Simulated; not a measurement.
# Ba3In2Br2O5, r2SCAN: a self-consistent calculation at fixed positions

Program: an electronic-structure code (development build), plane waves with its own PAW datasets. The cell is strained, with displaced atoms. It was generated, and needn't be a real material.

## Input

Lengths are in Å, energies in eV and positions fractional. Keys for the starting density, mixing and convergence are left out.

```yaml
crystal:
  lattice:
    - [-0.100573, 4.074877, -0.033813]
    - [4.321606, -0.100573, 0.007533]
    - [2.087629, 2.089893, -12.962153]
  atoms:
    - { symbol: Ba, position: [0.469928, 0.496595, 0.003088] }
    - { symbol: Ba, position: [0.344346, 0.330406, 0.309882] }
    - { symbol: Ba, position: [0.647502, 0.635455, 0.697262] }
    - { symbol: In, position: [0.078163, 0.084779, 0.838747] }
    - { symbol: In, position: [0.934188, 0.935104, 0.151852] }
    - { symbol: Br, position: [0.227804, 0.207611, 0.583759] }
    - { symbol: Br, position: [0.786834, 0.786176, 0.413713] }
    - { symbol: O, position: [0.615192, 0.077003, 0.822105] }
    - { symbol: O, position: [0.134616, 0.579994, 0.819491] }
    - { symbol: O, position: [0.407058, 0.925192, 0.171737] }
    - { symbol: O, position: [0.900644, 0.420396, 0.178524] }
    - { symbol: O, position: [0.989919, 0.986942, 0.999424] }
kpoints:
  mp_grid: { grid: [5, 4, 2], shift: [0.5, 0.5, 0.5] }
magnetization:
  spin_polarized: false
scf:
  occupations: { method: fermi_dirac, width: 0.0196 }
  lower_state_search: "off"
hamiltonian:
  pseudopotentials: { kind: paw }
  xc: r2scan
basis:
  ecutwfc: 500
```

## Result

- Free energy: -37560.6488 eV per cell, -3130.0541 eV per atom (its zero depends on the PAW datasets)
- Energy extrapolated to zero smearing: -37560.6488 eV per cell
- Valence electrons: 100
- k-points at the start of the run: 20
- Spin: not polarised

Electrons near each atom are the smooth valence density's integral over a sphere (radii in Å: Ba 1.40, In 1.40, Br 1.40, O 0.95). The spheres may overlap, only waves up to 11 Å⁻¹ are summed, and the values aren't ionic charges.

| Atom | Electrons |
|---|---|
| Ba 1 | 7.33 |
| Ba 2 | 7.41 |
| Ba 3 | 7.45 |
| In 4 | 11.83 |
| In 5 | 11.89 |
| Br 6 | 6.16 |
| Br 7 | 6.17 |
| O 8 | 5.76 |
| O 9 | 5.72 |
| O 10 | 5.74 |
| O 11 | 5.69 |
| O 12 | 5.76 |

Long-wave Fourier components of the smooth valence density, as its integral over the cell times exp(-iG·r), in electrons:

| h k l | d, Å | Re | Im |
|---|---|---|---|
| 0 0 1 | 12.948 | 21.6 | 0.43 |
| 0 0 2 | 6.474 | -15.2 | -0.55 |
| 0 0 3 | 4.316 | -18.6 | -3.40 |
| 0 1 0 | 4.261 | 12.6 | -1.42 |
| 0 1 1 | 4.257 | 12.6 | -0.51 |
| 1 0 1 | 4.032 | 13.1 | -1.37 |
| 1 0 0 | 4.012 | 11.6 | -1.78 |
| 0 1 -1 | 3.866 | 6.61 | 1.21 |
| 0 1 2 | 3.857 | 5.48 | 0.92 |
| 1 0 2 | 3.705 | 4.73 | -0.37 |
| 1 0 -1 | 3.659 | 5.66 | 0.07 |
| 0 1 -2 | 3.321 | -5.10 | 1.80 |
| 0 1 3 | 3.312 | -5.83 | 0.23 |
| 0 0 4 | 3.237 | -9.71 | -2.03 |

This state isn't known to be the ground state.
